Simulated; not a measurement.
# Eu2Ta2O8, r2SCAN: a self-consistent calculation at fixed positions

Program: an electronic-structure code (development build), plane waves with its own PAW datasets. The cell is a known structure type with other elements put in, at an estimated volume. It was generated, and needn't be a real material.

## Input

Lengths are in Å, energies in eV and positions fractional. Keys for the starting density, mixing and convergence are left out.

```yaml
crystal:
  lattice:
    - [-0.51054731, 0.0, 5.09620391]
    - [5.52292497, 0.0, 0.0]
    - [2.50618883, 5.62635874, 2.54810195]
  atoms:
    - { symbol: Eu, position: [0.88264, 0.13264, 0.23472] }
    - { symbol: Eu, position: [0.11736, 0.86736, 0.76528] }
    - { symbol: Ta, position: [0.34936, 0.59936, 0.30128] }
    - { symbol: Ta, position: [0.65064, 0.40064, 0.69872] }
    - { symbol: O, position: [0.49997, 0.29667, 0.43606] }
    - { symbol: O, position: [0.06397, 0.76727, 0.43606] }
    - { symbol: O, position: [0.50003, 0.70333, 0.56394] }
    - { symbol: O, position: [0.93603, 0.23273, 0.56394] }
    - { symbol: O, position: [0.78232, 0.44552, 0.91276] }
    - { symbol: O, position: [0.30492, 0.14172, 0.91276] }
    - { symbol: O, position: [0.21768, 0.55448, 0.08724] }
    - { symbol: O, position: [0.69508, 0.85828, 0.08724] }
kpoints:
  mp_grid: { grid: [4, 4, 3], shift: [0.0, 0.0, 0.0] }
magnetization:
  spin_polarized: false
scf:
  occupations: { method: fermi_dirac }
  lower_state_search: standard
hamiltonian:
  pseudopotentials: { kind: paw }
  xc: r2scan
basis:
  ecutwfc: 500
```

## Result

- Free energy: -42003.2413 eV per cell, -3500.2701 eV per atom (its zero depends on the PAW datasets)
- Energy extrapolated to zero smearing: -42003.2393 eV per cell
- Valence electrons: 108
- k-points at the start of the run: 26
- Spin: not polarised

Electrons near each atom are the smooth valence density's integral over a sphere (radii in Å: Eu 1.40, Ta 1.40, O 0.95). The spheres may overlap, only waves up to 11 Å⁻¹ are summed, and the values aren't ionic charges.

| Atom | Electrons |
|---|---|
| Eu 1 | 14.58 |
| Eu 2 | 14.58 |
| Ta 3 | 12.00 |
| Ta 4 | 12.00 |
| O 5 | 5.79 |
| O 6 | 5.79 |
| O 7 | 5.79 |
| O 8 | 5.79 |
| O 9 | 5.80 |
| O 10 | 5.80 |
| O 11 | 5.80 |
| O 12 | 5.80 |

Long-wave Fourier components of the smooth valence density, as its integral over the cell times exp(-iG·r), in electrons:

| h k l | d, Å | Re | Im |
|---|---|---|---|
| 0 0 1 | 5.626 | -5.22 | 0.00 |
| 0 1 0 | 4.938 | -3.28 | 0.00 |
| 0 1 1 | 4.938 | 3.28 | 0.00 |
| 1 0 0 | 4.642 | 5.77 | 0.00 |
| 1 0 1 | 4.642 | 5.77 | 0.00 |
| 1 -1 -1 | 3.226 | -34.7 | 0.00 |
| 1 -1 1 | 3.226 | 34.7 | 0.00 |
| 0 1 2 | 3.098 | -5.21 | 0.00 |
| 0 1 -1 | 3.098 | 5.21 | 0.00 |
| 1 0 2 | 3.021 | 1.94 | 0.00 |
| 1 0 -1 | 3.021 | 1.94 | 0.00 |
| 1 1 0 | 3.011 | 31.0 | 0.00 |
| 1 1 2 | 3.011 | -31.0 | 0.00 |
| 0 0 2 | 2.813 | -7.18 | 0.00 |

This state isn't known to be the ground state.
